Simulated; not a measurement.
# Li2Eu2P2S8, PBE: a self-consistent calculation at fixed positions

Program: an electronic-structure code (development build), plane waves with its own PAW datasets. The cell is a known structure type with other elements put in, then strained and with its atoms displaced. It was generated, and needn't be a real material.

## Input

Lengths are in Å, energies in eV and positions fractional. Keys for the starting density, mixing and convergence are left out.

```yaml
crystal:
  lattice:
    - [-10.155504, -0.124921, -0.049075]
    - [-0.04652, -5.072133, 3.06359]
    - [0.076695, 5.272253, 3.384619]
  atoms:
    - { symbol: Li, position: [0.51367, 0.609018, 0.627435] }
    - { symbol: Li, position: [0.976857, 0.56709, 0.618885] }
    - { symbol: Eu, position: [0.477267, 0.118087, 0.077476] }
    - { symbol: Eu, position: [0.023296, 0.089675, 0.086255] }
    - { symbol: P, position: [0.279268, 0.376817, 0.885715] }
    - { symbol: P, position: [0.76511, 0.906096, 0.416888] }
    - { symbol: S, position: [0.753543, 0.893255, 0.723353] }
    - { symbol: S, position: [0.269122, 0.800876, 0.924106] }
    - { symbol: S, position: [0.258894, 0.413446, 0.246201] }
    - { symbol: S, position: [0.764792, 0.236312, 0.431189] }
    - { symbol: S, position: [0.570291, 0.665842, 0.226662] }
    - { symbol: S, position: [0.397105, 0.222291, 0.615169] }
    - { symbol: S, position: [0.927985, 0.608854, 0.147017] }
    - { symbol: S, position: [0.091172, 0.22149, 0.647403] }
kpoints:
  mp_grid: { grid: [2, 4, 3], shift: [0.5, 0.0, 0.5] }
magnetization:
  spin_polarized: false
scf:
  occupations: { method: fermi_dirac }
  lower_state_search: "off"
hamiltonian:
  pseudopotentials: { kind: paw }
  xc: pbe
basis:
  ecutwfc: 420
```

## Result

- Free energy: -26666.4241 eV per cell, -1904.7446 eV per atom (its zero depends on the PAW datasets)
- Energy extrapolated to zero smearing: -26665.5230 eV per cell
- Valence electrons: 98
- k-points at the start of the run: 12
- Spin: not polarised

Electrons near each atom are the smooth valence density's integral over a sphere (radii in Å: Li 1.40, Eu 1.40, P 1.39, S 1.32). The spheres may overlap, only waves up to 11 Å⁻¹ are summed, and the values aren't ionic charges.

| Atom | Electrons |
|---|---|
| Li 1 | 2.43 |
| Li 2 | 2.50 |
| Eu 3 | 14.73 |
| Eu 4 | 14.63 |
| P 5 | 4.97 |
| P 6 | 5.22 |
| S 7 | 5.50 |
| S 8 | 5.27 |
| S 9 | 5.31 |
| S 10 | 5.53 |
| S 11 | 5.18 |
| S 12 | 5.50 |
| S 13 | 5.13 |
| S 14 | 5.22 |

Long-wave Fourier components of the smooth valence density, as its integral over the cell times exp(-iG·r), in electrons:

| h k l | d, Å | Re | Im |
|---|---|---|---|
| 1 0 0 | 10.153 | -0.55 | -5.49 |
| 0 0 1 | 5.622 | 16.7 | -11.2 |
| 0 1 0 | 5.318 | 15.1 | -16.3 |
| 0 1 -1 | 5.164 | 16.7 | -1.47 |
| 2 0 0 | 5.077 | 14.4 | 4.96 |
| 1 0 -1 | 4.961 | -3.47 | -12.9 |
| 1 0 1 | 4.877 | 3.83 | -12.5 |
| 1 1 0 | 4.721 | -9.63 | 4.01 |
| 1 -1 0 | 4.701 | 11.4 | 3.98 |
| 1 1 -1 | 4.647 | 1.79 | -0.81 |
| 1 -1 1 | 4.559 | -2.72 | -7.92 |
| 2 0 -1 | 3.806 | 18.1 | 11.8 |
| 2 0 1 | 3.730 | 16.3 | -9.55 |
| 2 1 0 | 3.682 | 11.3 | -11.5 |

This state isn't known to be the ground state.
